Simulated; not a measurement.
# Tl4Mn2Ir2Se8, r2SCAN: a self-consistent calculation at fixed positions

Program: an electronic-structure code (development build), plane waves with its own PAW datasets. The cell is a slab in vacuum. It was generated, and needn't be a real material.

## Input

Lengths are in Å, energies in eV and positions fractional. Keys for the starting density, mixing and convergence are left out.

```yaml
crystal:
  lattice:
    - [6.4256, 0.0, 0.0]
    - [-1.624021, 6.222645, 0.0]
    - [0.0, 0.0, 25.19571984]
  atoms:
    - { symbol: Tl, position: [0.781912, 0.182233, 0.44302388] }
    - { symbol: Tl, position: [0.217829, 0.786449, 0.64940436] }
    - { symbol: Tl, position: [0.604377, 0.458855, 0.34658976] }
    - { symbol: Tl, position: [0.009919, 0.986382, 0.54406355] }
    - { symbol: Mn, position: [0.288368, 0.69243, 0.44935765] }
    - { symbol: Mn, position: [0.716171, 0.294689, 0.65282275] }
    - { symbol: Ir, position: [0.097823, 0.936097, 0.35418298] }
    - { symbol: Ir, position: [0.534146, 0.510289, 0.5509711] }
    - { symbol: Se, position: [0.25694, 0.079136, 0.4236672] }
    - { symbol: Se, position: [0.672687, 0.710201, 0.62159758] }
    - { symbol: Se, position: [0.680052, 0.706132, 0.47177201] }
    - { symbol: Se, position: [0.096808, 0.225503, 0.66264111] }
    - { symbol: Se, position: [0.10963, 0.536747, 0.35275687] }
    - { symbol: Se, position: [0.463069, 0.109274, 0.5626151] }
    - { symbol: Se, position: [0.710568, 0.920892, 0.33735889] }
    - { symbol: Se, position: [0.140605, 0.518604, 0.53446739] }
kpoints:
  mp_grid: { grid: [3, 3, 1], shift: [0.0, 0.5, 0.0] }
magnetization:
  spin_polarized: false
scf:
  occupations: { method: fermi_dirac }
  lower_state_search: "off"
hamiltonian:
  pseudopotentials: { kind: paw }
  xc: r2scan
efield:
  axis: 3
  dipole_correction: true
  amplitude: -0.194
basis:
  ecutwfc: 500
```

## Result

- Free energy: -121357.6261 eV per cell, -7584.8516 eV per atom (its zero depends on the PAW datasets)
- Energy extrapolated to zero smearing: -121357.3353 eV per cell
- Valence electrons: 244
- k-points at the start of the run: 5
- Spin: not polarised

Electrons near each atom are the smooth valence density's integral over a sphere (radii in Å: Tl 1.40, Mn 1.40, Ir 1.40, Se 1.40). The spheres may overlap, only waves up to 11 Å⁻¹ are summed, and the values aren't ionic charges.

| Atom | Electrons |
|---|---|
| Tl 1 | 11.20 |
| Tl 2 | 11.16 |
| Tl 3 | 11.17 |
| Tl 4 | 11.22 |
| Mn 5 | 14.07 |
| Mn 6 | 13.77 |
| Ir 7 | 16.02 |
| Ir 8 | 15.99 |
| Se 9 | 15.39 |
| Se 10 | 15.12 |
| Se 11 | 15.04 |
| Se 12 | 14.84 |
| Se 13 | 14.85 |
| Se 14 | 14.96 |
| Se 15 | 14.90 |
| Se 16 | 14.92 |

Long-wave Fourier components of the smooth valence density, as its integral over the cell times exp(-iG·r), in electrons:

| h k l | d, Å | Re | Im |
|---|---|---|---|
| 0 0 1 | 25.196 | -186 | -3.95 |
| 0 0 2 | 12.598 | 58.4 | 2.38 |
| 0 0 3 | 8.399 | 41.5 | 4.60 |
| 0 0 4 | 6.299 | -54.1 | -11.2 |
| 0 1 0 | 6.223 | 0.59 | 14.6 |
| 1 0 0 | 6.217 | -0.51 | -5.90 |
| 0 1 1 | 6.041 | 19.6 | -23.3 |
| 0 1 -1 | 6.041 | -15.9 | -4.99 |
| 1 0 1 | 6.036 | 4.05 | 0.77 |
| 1 0 -1 | 6.036 | 8.98 | 14.1 |
| 0 1 2 | 5.579 | -24.9 | 26.0 |
| 0 1 -2 | 5.579 | 11.0 | -1.83 |
| 1 0 2 | 5.575 | -9.25 | 3.58 |
| 1 0 -2 | 5.575 | -26.2 | -23.2 |

This state isn't known to be the ground state.
